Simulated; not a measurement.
# Si8Li4Ca4, a composed functional: a self-consistent calculation at fixed positions

Program: an electronic-structure code (development build), plane waves with its own PAW datasets. The cell is strained, with displaced atoms. It was generated, and needn't be a real material.

## Input

Lengths are in Å, energies in eV and positions fractional. Keys for the starting density, mixing and convergence are left out.

```yaml
crystal:
  lattice:
    - [7.866058, 0.000293, -0.00041]
    - [0.00014, 3.74555, 0.000261]
    - [-0.000549, 0.000733, 10.537551]
  atoms:
    - { symbol: Si, position: [0.232188, 0.254869, 0.429634] }
    - { symbol: Si, position: [0.2712, 0.762276, 0.931587] }
    - { symbol: Si, position: [0.73282, 0.250395, 0.068872] }
    - { symbol: Si, position: [0.772613, 0.756196, 0.566527] }
    - { symbol: Li, position: [0.001672, 0.253095, 0.61377] }
    - { symbol: Li, position: [0.507864, 0.749807, 0.114492] }
    - { symbol: Li, position: [0.493454, 0.260388, 0.886863] }
    - { symbol: Li, position: [0.007448, 0.749147, 0.387599] }
    - { symbol: Si, position: [0.669379, 0.247941, 0.680245] }
    - { symbol: Si, position: [0.839661, 0.742498, 0.168132] }
    - { symbol: Si, position: [0.164549, 0.257768, 0.827027] }
    - { symbol: Si, position: [0.331847, 0.740256, 0.333763] }
    - { symbol: Ca, position: [0.138368, 0.240631, 0.129391] }
    - { symbol: Ca, position: [0.365808, 0.758484, 0.639212] }
    - { symbol: Ca, position: [0.620394, 0.243832, 0.360861] }
    - { symbol: Ca, position: [0.876289, 0.751267, 0.863725] }
kpoints:
  mp_grid: { grid: [3, 5, 2], shift: [0.0, 0.5, 0.5] }
magnetization:
  spin_polarized: false
scf:
  occupations: { method: fermi_dirac }
  lower_state_search: "off"
hamiltonian:
  pseudopotentials: { kind: paw }
  xc: { exchange: { b88: 0.82, pbe: 0.18 }, correlation: pbe }
basis:
  ecutwfc: 420
```

## Result

- Free energy: -13214.1013 eV per cell, -825.8813 eV per atom (its zero depends on the PAW datasets)
- Energy extrapolated to zero smearing: -13214.0115 eV per cell
- Valence electrons: 84
- k-points at the start of the run: 15
- Spin: not polarised

Electrons near each atom are the smooth valence density's integral over a sphere (radii in Å: Si 1.40, Li 1.40, Ca 1.40). The spheres may overlap, only waves up to 11 Å⁻¹ are summed, and the values aren't ionic charges.

| Atom | Electrons |
|---|---|
| Si 1 | 3.55 |
| Si 2 | 3.48 |
| Si 3 | 3.48 |
| Si 4 | 3.39 |
| Li 5 | 2.86 |
| Li 6 | 2.85 |
| Li 7 | 2.88 |
| Li 8 | 2.86 |
| Si 9 | 3.40 |
| Si 10 | 3.47 |
| Si 11 | 3.48 |
| Si 12 | 3.55 |
| Ca 13 | 8.49 |
| Ca 14 | 8.48 |
| Ca 15 | 8.48 |
| Ca 16 | 8.50 |

Long-wave Fourier components of the smooth valence density, as its integral over the cell times exp(-iG·r), in electrons:

| h k l | d, Å | Re | Im |
|---|---|---|---|
| 0 0 1 | 10.538 | 0.66 | 0.40 |
| 1 0 0 | 7.866 | -0.02 | -1.27 |
| 1 0 -1 | 6.304 | 8.91 | -0.81 |
| 1 0 1 | 6.303 | 9.06 | 1.07 |
| 0 0 2 | 5.269 | -1.86 | 0.19 |
| 1 0 -2 | 4.378 | 8.11 | -0.16 |
| 1 0 2 | 4.377 | -6.42 | -0.76 |
| 2 0 0 | 3.933 | -4.00 | 0.05 |
| 0 1 0 | 3.745 | 0.74 | 0.01 |
| 2 0 -1 | 3.685 | 15.0 | 0.00 |
| 2 0 1 | 3.685 | -15.8 | -0.13 |
| 0 1 1 | 3.529 | -10.5 | -0.35 |
| 0 1 -1 | 3.529 | 10.4 | -0.24 |
| 0 0 3 | 3.513 | 0.75 | -1.28 |

This state isn't known to be the ground state.
